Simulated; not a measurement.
# Mg4Zr2, PBE: a self-consistent calculation at fixed positions

Program: an electronic-structure code (development build), plane waves with its own PAW datasets. The cell is a known structure type with other elements put in, then strained and with its atoms displaced. It was generated, and needn't be a real material.

## Input

Lengths are in Å, energies in eV and positions fractional. Keys for the starting density, mixing and convergence are left out.

```yaml
crystal:
  lattice:
    - [2.737344, 4.765054, -0.017238]
    - [2.71669, -4.753118, 0.032341]
    - [-0.015927, 0.030217, -5.706864]
  atoms:
    - { symbol: Mg, position: [0.635929, 0.3311, 0.758843] }
    - { symbol: Mg, position: [0.348884, 0.649724, 0.245813] }
    - { symbol: Zr, position: [0.31612, 0.63416, 0.742427] }
    - { symbol: Zr, position: [0.673385, 0.326593, 0.254315] }
    - { symbol: Mg, position: [0.950235, 0.973075, 0.023399] }
    - { symbol: Mg, position: [0.961208, 0.022736, 0.492577] }
kpoints:
  mp_grid: { grid: [4, 4, 3], shift: [0.5, 0.5, 0.5] }
magnetization:
  spin_polarized: false
scf:
  occupations: { method: fermi_dirac }
  lower_state_search: "off"
hamiltonian:
  pseudopotentials: { kind: paw }
  xc: pbe
basis:
  ecutwfc: 420
```

## Result

- Free energy: -16060.6639 eV per cell, -2676.7773 eV per atom (its zero depends on the PAW datasets)
- Energy extrapolated to zero smearing: -16060.5679 eV per cell
- Valence electrons: 64
- k-points at the start of the run: 24
- Spin: not polarised

Electrons near each atom are the smooth valence density's integral over a sphere (radii in Å: Mg 1.40, Zr 1.40). The spheres may overlap, only waves up to 11 Å⁻¹ are summed, and the values aren't ionic charges.

| Atom | Electrons |
|---|---|
| Mg 1 | 9.02 |
| Mg 2 | 9.04 |
| Zr 3 | 9.83 |
| Zr 4 | 9.85 |
| Mg 5 | 8.89 |
| Mg 6 | 8.91 |

Long-wave Fourier components of the smooth valence density, as its integral over the cell times exp(-iG·r), in electrons:

| h k l | d, Å | Re | Im |
|---|---|---|---|
| 0 0 1 | 5.707 | -0.09 | -1.74 |
| 1 -1 0 | 4.759 | 2.02 | 5.27 |
| 1 0 0 | 4.741 | -1.85 | 3.90 |
| 0 1 0 | 4.723 | -2.34 | -1.57 |
| 1 -1 1 | 3.674 | 2.99 | -2.66 |
| 0 1 -1 | 3.657 | -1.60 | 4.25 |
| 1 0 1 | 3.647 | 0.80 | -0.81 |
| 1 0 -1 | 3.646 | -1.58 | 2.39 |
| 1 -1 -1 | 3.636 | -2.14 | -1.70 |
| 0 1 1 | 3.621 | 1.43 | -0.04 |
| 0 0 2 | 2.853 | -10.7 | -1.17 |
| 2 -1 0 | 2.748 | 34.8 | 6.86 |
| 1 -2 0 | 2.737 | 35.9 | 0.10 |
| 1 1 0 | 2.727 | 36.3 | 6.86 |

This state isn't known to be the ground state.
